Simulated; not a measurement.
# NdAs, LDA +U with spin-orbit coupling: a self-consistent calculation at fixed positions

Program: an electronic-structure code (development build), plane waves with its own PAW datasets. The cell is a known structure type with other elements put in, at an estimated volume. It was generated, and needn't be a real material.

## Input

Lengths are in Å, energies in eV and positions fractional. Keys for the starting density, mixing and convergence are left out.

```yaml
crystal:
  lattice:
    - [0.0, 2.95385231, 2.95385231]
    - [2.95385231, 0.0, 2.95385231]
    - [2.95385231, 2.95385231, 0.0]
  atoms:
    - { symbol: Nd, position: [0.0, 0.0, 0.0] }
    - { symbol: As, position: [0.5, 0.5, 0.5] }
kpoints:
  mp_grid: { grid: [5, 5, 5], shift: [0.0, 0.0, 0.0] }
magnetization:
  noncollinear: true
  spin_orbit: true
scf:
  occupations: { method: gaussian, width: 0.033 }
hamiltonian:
  pseudopotentials: { kind: paw_fr }
  xc: lda
  hubbard:
    projectors: all-electron-ortho-atomic
    sites: [{ species: Nd, l: f, u_eff: 5.13 }]
basis:
  ecutwfc: 420
```

## Result

- Free energy: -11924.2427 eV per cell, -5962.1213 eV per atom (its zero depends on the PAW datasets)
- Energy extrapolated to zero smearing: -11924.2404 eV per cell
- Valence electrons: 29
- k-points at the start of the run: 63 (the crystal's symmetry wasn't imposed)
- Spin: spinor wavefunctions, with every site's spin moment under 0.01 μB

Electrons near each atom are the smooth valence density's integral over a sphere (radii in Å: Nd 1.40, As 1.40). The spheres may overlap, only waves up to 11 Å⁻¹ are summed, and the values aren't ionic charges.

| Atom | Electrons |
|---|---|
| Nd 1 | 11.55 |
| As 2 | 14.22 |

Eigenvalues of the Hubbard occupation matrices (spin and orbital together):

- Nd 1 4f: 0.00 0.00 0.01 0.01 0.01 0.01 0.01 0.01 0.01 0.01 0.62 0.62 0.99 0.99

Long-wave Fourier components of the smooth valence density, as its integral over the cell times exp(-iG·r), in electrons:

| h k l | d, Å | Re | Im |
|---|---|---|---|
| 0 1 0 | 3.411 | -3.39 | 0.00 |
| 1 0 0 | 3.411 | -3.39 | 0.00 |
| 0 0 1 | 3.411 | -3.39 | 0.00 |
| 1 1 1 | 3.411 | -3.39 | 0.00 |
| 0 1 1 | 2.954 | 16.4 | 0.00 |
| 1 0 1 | 2.954 | 16.4 | 0.00 |
| 1 1 0 | 2.954 | 16.4 | 0.00 |
| 1 -1 0 | 2.089 | 11.0 | 0.00 |
| 0 1 -1 | 2.089 | 11.0 | 0.00 |
| 1 0 -1 | 2.089 | 11.0 | 0.00 |
| 1 2 1 | 2.089 | 11.0 | 0.00 |
| 2 1 1 | 2.089 | 11.0 | 0.00 |
| 1 1 2 | 2.089 | 11.0 | 0.00 |
| 0 2 1 | 1.781 | -3.97 | 0.00 |

A later search on this cell and these settings reached a state 1148 meV per atom lower, so the state above isn't the ground state. An open f shell has many self-consistent states, and a run often ends in a higher one.
